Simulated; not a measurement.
# F6SrYCs2, r2SCAN: a self-consistent calculation at fixed positions

Program: an electronic-structure code (development build), plane waves with its own PAW datasets. The cell is a known structure type with other elements put in, at an estimated volume. It was generated, and needn't be a real material.

## Input

Lengths are in Å, energies in eV and positions fractional. Keys for the starting density, mixing and convergence are left out.

```yaml
crystal:
  lattice:
    - [0.0, 4.710273, 4.710273]
    - [4.710273, 0.0, 4.710273]
    - [4.710273, 4.710273, 0.0]
  atoms:
    - { symbol: F, position: [0.775, 0.225, 0.225] }
    - { symbol: F, position: [0.225, 0.775, 0.225] }
    - { symbol: F, position: [0.225, 0.775, 0.775] }
    - { symbol: F, position: [0.775, 0.225, 0.775] }
    - { symbol: F, position: [0.225, 0.225, 0.775] }
    - { symbol: F, position: [0.775, 0.775, 0.225] }
    - { symbol: Sr, position: [0.5, 0.5, 0.5] }
    - { symbol: "Y", position: [0.0, 0.0, 0.0] }
    - { symbol: Cs, position: [0.25, 0.25, 0.25] }
    - { symbol: Cs, position: [0.75, 0.75, 0.75] }
kpoints:
  mp_grid: { grid: [4, 4, 4], shift: [0.0, 0.0, 0.0] }
magnetization:
  spin_polarized: false
scf:
  occupations: { method: fermi_dirac }
  lower_state_search: "off"
hamiltonian:
  pseudopotentials: { kind: paw }
  xc: r2scan
basis:
  ecutwfc: 500
```

## Result

- Free energy: -23662.3246 eV per cell, -2366.2325 eV per atom (its zero depends on the PAW datasets)
- Energy extrapolated to zero smearing: -23662.2701 eV per cell
- Valence electrons: 81
- k-points at the start of the run: 8
- Spin: not polarised

Electrons near each atom are the smooth valence density's integral over a sphere (radii in Å: F 0.96, Sr 1.40, Y 1.40, Cs 1.40). The spheres may overlap, only waves up to 11 Å⁻¹ are summed, and the values aren't ionic charges.

| Atom | Electrons |
|---|---|
| F 1 | 6.75 |
| F 2 | 6.75 |
| F 3 | 6.75 |
| F 4 | 6.75 |
| F 5 | 6.75 |
| F 6 | 6.75 |
| Sr 7 | 7.97 |
| Y 8 | 9.24 |
| Cs 9 | 6.69 |
| Cs 10 | 6.69 |

Long-wave Fourier components of the smooth valence density, as its integral over the cell times exp(-iG·r), in electrons:

| h k l | d, Å | Re | Im |
|---|---|---|---|
| 0 0 1 | 5.439 | 7.07 | 0.00 |
| 0 1 0 | 5.439 | 7.07 | 0.00 |
| 1 0 0 | 5.439 | 7.07 | 0.00 |
| 1 1 1 | 5.439 | 7.07 | 0.00 |
| 0 1 1 | 4.710 | 17.0 | 0.00 |
| 1 0 1 | 4.710 | 17.0 | 0.00 |
| 1 1 0 | 4.710 | 17.0 | 0.00 |
| 1 2 1 | 3.331 | 7.68 | 0.00 |
| 2 1 1 | 3.331 | 7.68 | 0.00 |
| 0 1 -1 | 3.331 | 7.68 | 0.00 |
| 1 0 -1 | 3.331 | 7.68 | 0.00 |
| 1 1 2 | 3.331 | 7.68 | 0.00 |
| 1 -1 0 | 3.331 | 7.68 | 0.00 |
| 0 1 2 | 2.840 | -0.91 | 0.00 |

This state isn't known to be the ground state.
